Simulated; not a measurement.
# Zn2Sb2, r2SCAN: a self-consistent calculation at fixed positions

Program: an electronic-structure code (development build), plane waves with its own PAW datasets. The cell is a known structure type with other elements put in, at an estimated volume. It was generated, and needn't be a real material.

## Input

Lengths are in Å, energies in eV and positions fractional. Keys for the starting density, mixing and convergence are left out.

```yaml
crystal:
  lattice:
    - [4.619067, 0.0, 0.0]
    - [0.0, 4.619067, 0.0]
    - [0.0, 0.0, 4.429463]
  atoms:
    - { symbol: Zn, position: [0.0, 0.5, 0.5] }
    - { symbol: Zn, position: [0.5, 0.0, 0.5] }
    - { symbol: Sb, position: [0.0, 0.0, 0.0] }
    - { symbol: Sb, position: [0.5, 0.5, 0.0] }
kpoints:
  mp_grid: { grid: [4, 4, 4], shift: [0.5, 0.5, 0.5] }
magnetization:
  spin_polarized: false
scf:
  occupations: { method: fermi_dirac, width: 0.0874 }
  lower_state_search: "off"
hamiltonian:
  pseudopotentials: { kind: paw }
  xc: r2scan
basis:
  ecutwfc: 500
```

## Result

- Free energy: -19648.0447 eV per cell, -4912.0112 eV per atom (its zero depends on the PAW datasets)
- Energy extrapolated to zero smearing: -19648.0121 eV per cell
- Valence electrons: 54
- k-points at the start of the run: 6
- Spin: not polarised

Electrons near each atom are the smooth valence density's integral over a sphere (radii in Å: Zn 1.40, Sb 1.40). The spheres may overlap, only waves up to 11 Å⁻¹ are summed, and the values aren't ionic charges.

| Atom | Electrons |
|---|---|
| Zn 1 | 10.94 |
| Zn 2 | 10.94 |
| Sb 3 | 12.97 |
| Sb 4 | 12.97 |

Long-wave Fourier components of the smooth valence density, as its integral over the cell times exp(-iG·r), in electrons:

| h k l | d, Å | Re | Im |
|---|---|---|---|
| 0 0 1 | 4.429 | 2.86 | 0.00 |
| 1 1 0 | 3.266 | 1.33 | 0.00 |
| 1 -1 0 | 3.266 | 1.33 | 0.00 |
| 1 1 1 | 2.629 | 31.2 | 0.00 |
| 1 1 -1 | 2.629 | 31.2 | 0.00 |
| 1 -1 1 | 2.629 | 31.2 | 0.00 |
| 1 -1 -1 | 2.629 | 31.2 | 0.00 |
| 0 2 0 | 2.309 | 28.0 | 0.00 |
| 2 0 0 | 2.309 | 28.0 | 0.00 |
| 0 0 2 | 2.215 | 26.9 | 0.00 |
| 0 2 1 | 2.048 | -1.09 | 0.00 |
| 0 2 -1 | 2.048 | -1.09 | 0.00 |
| 2 0 1 | 2.048 | -1.09 | 0.00 |
| 2 0 -1 | 2.048 | -1.09 | 0.00 |

This state isn't known to be the ground state.
